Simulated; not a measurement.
# CdTlSe2, a composed functional: a self-consistent calculation at fixed positions

Program: an electronic-structure code (development build), plane waves with its own PAW datasets. The cell is a known structure type with other elements put in, at an estimated volume, with no exact symmetry. It was generated, and needn't be a real material.

## Input

Lengths are in Å, energies in eV and positions fractional. Keys for the starting density, mixing and convergence are left out.

```yaml
crystal:
  lattice:
    - [1.86437582, 3.2263938, 0.00991204]
    - [-1.88502303, 3.2383143, 0.00806643]
    - [0.00344844, 0.0193918, 7.02601115]
  atoms:
    - { symbol: Cd, position: [0.068657, 0.991756, 0.003568] }
    - { symbol: Tl, position: [0.046985, 0.963444, 0.49791] }
    - { symbol: Se, position: [0.355852, 0.340688, 0.256649] }
    - { symbol: Se, position: [0.669416, 0.678895, 0.763557] }
kpoints:
  mp_grid: { grid: [6, 6, 3], shift: [0.0, 0.0, 0.0] }
magnetization:
  spin_polarized: false
scf:
  occupations: { method: gaussian, width: 0.1453 }
  lower_state_search: "off"
hamiltonian:
  pseudopotentials: { kind: paw }
  xc: { exchange: { rpw86: 0.75, rpbe: 0.25 }, correlation: lda }
basis:
  ecutwfc: 420
```

## Result

- Free energy: -31019.2132 eV per cell, -7754.8033 eV per atom (its zero depends on the PAW datasets)
- Energy extrapolated to zero smearing: -31019.2082 eV per cell
- Valence electrons: 65
- k-points at the start of the run: 56
- Spin: not polarised

Electrons near each atom are the smooth valence density's integral over a sphere (radii in Å: Cd 1.40, Tl 1.40, Se 1.40). The spheres may overlap, only waves up to 11 Å⁻¹ are summed, and the values aren't ionic charges.

| Atom | Electrons |
|---|---|
| Cd 1 | 18.78 |
| Tl 2 | 11.41 |
| Se 3 | 15.22 |
| Se 4 | 15.19 |

Long-wave Fourier components of the smooth valence density, as its integral over the cell times exp(-iG·r), in electrons:

| h k l | d, Å | Re | Im |
|---|---|---|---|
| 0 0 1 | 7.026 | 7.66 | -0.58 |
| 0 0 2 | 3.513 | -1.11 | 2.59 |
| 0 1 0 | 3.252 | 10.3 | 3.11 |
| 1 0 0 | 3.234 | 7.34 | -7.06 |
| 1 1 0 | 3.232 | 10.2 | -4.24 |
| 0 1 1 | 2.954 | -12.3 | 1.17 |
| 0 1 -1 | 2.949 | 25.3 | -0.43 |
| 1 1 1 | 2.943 | 24.1 | -8.70 |
| 1 0 1 | 2.942 | -12.7 | -1.35 |
| 1 0 -1 | 2.934 | 23.5 | -3.51 |
| 1 1 -1 | 2.930 | -13.7 | -2.61 |
| 0 1 2 | 2.389 | 24.4 | -0.13 |
| 1 1 2 | 2.385 | 24.2 | -7.28 |
| 0 1 -2 | 2.384 | 25.9 | 2.77 |

This state isn't known to be the ground state.
